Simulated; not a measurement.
# Ca2Ti2O5, PBE: a self-consistent calculation at fixed positions

Program: an electronic-structure code (development build), plane waves with its own PAW datasets. The cell is a crystal's, with a point defect. It was generated, and needn't be a real material.

## Input

Lengths are in Å, energies in eV and positions fractional. Keys for the starting density, mixing and convergence are left out.

```yaml
crystal:
  lattice:
    - [-0.239334, 5.664326, -0.010871]
    - [5.457369, -0.239334, 0.073077]
    - [2.557299, 2.72019, -3.999971]
  atoms:
    - { symbol: Ca, position: [0.782336, 0.272874, 0.465386] }
    - { symbol: Ca, position: [0.246396, 0.751506, 0.490817] }
    - { symbol: Ti, position: [0.030342, 0.01145, 0.978357], spin: 1.0 }
    - { symbol: Ti, position: [0.485886, 0.519168, 0.001323], spin: 1.0 }
    - { symbol: O, position: [0.241682, 0.233897, 0.504223] }
    - { symbol: O, position: [0.737654, 0.737722, 0.49927] }
    - { symbol: O, position: [0.773859, 0.273925, 0.952942] }
    - { symbol: O, position: [0.242496, 0.263196, 0.002419] }
    - { symbol: O, position: [0.286738, 0.790102, 0.992334] }
kpoints:
  mp_grid: { grid: [4, 4, 5], shift: [0.0, 0.5, 0.5] }
magnetization:
  spin_polarized: true
scf:
  occupations: { method: fermi_dirac }
hamiltonian:
  pseudopotentials: { kind: paw }
  xc: pbe
total_charge: 1
basis:
  ecutwfc: 420
```

## Result

- Free energy: -11492.2348 eV per cell, -1276.9150 eV per atom (its zero depends on the PAW datasets)
- Energy extrapolated to zero smearing: -11492.1839 eV per cell
- Valence electrons: 73
- k-points at the start of the run: 40
- Spin: collinear
- Total spin moment of the cell: about 0.5 μB

Electrons near each atom are the smooth valence density's integral over a sphere (radii in Å: Ca 1.40, Ti 1.40, O 0.95). The spheres may overlap, only waves up to 11 Å⁻¹ are summed, and the values aren't ionic charges. The spin moments are the program's own, from other spheres that don't overlap.

| Atom | Electrons | Spin moment, μB |
|---|---|---|
| Ca 1 | 8.28 | 0.01 |
| Ca 2 | 8.28 | 0.01 |
| Ti 3 | 11.57 | 0.07 |
| Ti 4 | 11.43 | 0.08 |
| O 5 | 5.65 | 0.00 |
| O 6 | 5.60 | 0.00 |
| O 7 | 5.56 | 0.00 |
| O 8 | 5.72 | 0.01 |
| O 9 | 5.67 | 0.00 |

Long-wave Fourier components of the smooth valence density, as its integral over the cell times exp(-iG·r), in electrons:

| h k l | d, Å | Re | Im |
|---|---|---|---|
| 1 0 1 | 4.630 | -1.78 | -6.61 |
| 1 0 0 | 4.621 | 1.23 | -7.96 |
| 0 1 0 | 4.565 | -0.73 | -5.02 |
| 0 1 1 | 4.456 | 1.27 | -3.78 |
| 1 -1 0 | 4.098 | 8.45 | 1.29 |
| 0 0 1 | 4.030 | 8.57 | 1.04 |
| 1 1 1 | 3.761 | 18.2 | -1.45 |
| 1 -1 1 | 2.904 | 11.5 | 2.11 |
| 1 -1 -1 | 2.844 | 10.9 | 0.28 |
| 2 0 1 | 2.824 | 19.8 | 1.50 |
| 1 1 0 | 2.772 | 18.5 | -8.11 |
| 1 1 2 | 2.727 | 18.9 | -0.36 |
| 0 2 1 | 2.720 | 19.5 | 2.20 |
| 2 -1 1 | 2.485 | 3.19 | -6.59 |

This state isn't known to be the ground state.
